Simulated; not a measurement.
# YCl6LiCs2, r2SCAN: a self-consistent calculation at fixed positions

Program: an electronic-structure code (development build), plane waves with its own PAW datasets. The cell matches entry 4344486 of the Crystallography Open Database, at 0.994 times its volume per atom.

## Input

Lengths are in Å, energies in eV and positions fractional. Keys for the starting density, mixing and convergence are left out.

```yaml
crystal:
  lattice:
    - [0.0, 5.232892, 5.232892]
    - [5.232892, 0.0, 5.232892]
    - [5.232892, 5.232892, 0.0]
  atoms:
    - { symbol: "Y", position: [0.0, 0.0, 0.0] }
    - { symbol: Cl, position: [0.74954, 0.25046, 0.25046] }
    - { symbol: Cl, position: [0.25046, 0.74954, 0.25046] }
    - { symbol: Cl, position: [0.25046, 0.74954, 0.74954] }
    - { symbol: Cl, position: [0.74954, 0.25046, 0.74954] }
    - { symbol: Cl, position: [0.25046, 0.25046, 0.74954] }
    - { symbol: Cl, position: [0.74954, 0.74954, 0.25046] }
    - { symbol: Li, position: [0.5, 0.5, 0.5] }
    - { symbol: Cs, position: [0.25, 0.25, 0.25] }
    - { symbol: Cs, position: [0.75, 0.75, 0.75] }
kpoints:
  mp_grid: { grid: [3, 3, 3], shift: [0.0, 0.0, 0.0] }
magnetization:
  spin_polarized: false
scf:
  occupations: { method: fermi_dirac }
  lower_state_search: "off"
hamiltonian:
  pseudopotentials: { kind: paw }
  xc: r2scan
basis:
  ecutwfc: 500
```

## Result

- Free energy: -21962.4610 eV per cell, -2196.2461 eV per atom (its zero depends on the PAW datasets)
- Energy extrapolated to zero smearing: -21962.4610 eV per cell
- Valence electrons: 74
- k-points at the start of the run: 4
- Spin: not polarised

Electrons near each atom are the smooth valence density's integral over a sphere (radii in Å: Y 1.40, Cl 1.28, Li 1.40, Cs 1.40). The spheres may overlap, only waves up to 11 Å⁻¹ are summed, and the values aren't ionic charges.

| Atom | Electrons |
|---|---|
| Y 1 | 8.81 |
| Cl 2 | 6.27 |
| Cl 3 | 6.27 |
| Cl 4 | 6.27 |
| Cl 5 | 6.27 |
| Cl 6 | 6.27 |
| Cl 7 | 6.27 |
| Li 8 | 2.51 |
| Cs 9 | 6.68 |
| Cs 10 | 6.68 |

Long-wave Fourier components of the smooth valence density, as its integral over the cell times exp(-iG·r), in electrons:

| h k l | d, Å | Re | Im |
|---|---|---|---|
| 0 0 1 | 6.042 | 6.08 | 0.00 |
| 0 1 0 | 6.042 | 6.08 | 0.00 |
| 1 0 0 | 6.042 | 6.08 | 0.00 |
| 1 1 1 | 6.042 | 6.08 | 0.00 |
| 0 1 1 | 5.233 | 9.69 | 0.00 |
| 1 0 1 | 5.233 | 9.69 | 0.00 |
| 1 1 0 | 5.233 | 9.69 | 0.00 |
| 0 1 -1 | 3.700 | 7.66 | 0.00 |
| 1 0 -1 | 3.700 | 7.66 | 0.00 |
| 1 1 2 | 3.700 | 7.66 | 0.00 |
| 1 2 1 | 3.700 | 7.66 | 0.00 |
| 1 -1 0 | 3.700 | 7.66 | 0.00 |
| 2 1 1 | 3.700 | 7.66 | 0.00 |
| 0 1 2 | 3.156 | 3.66 | 0.00 |

This state isn't known to be the ground state.
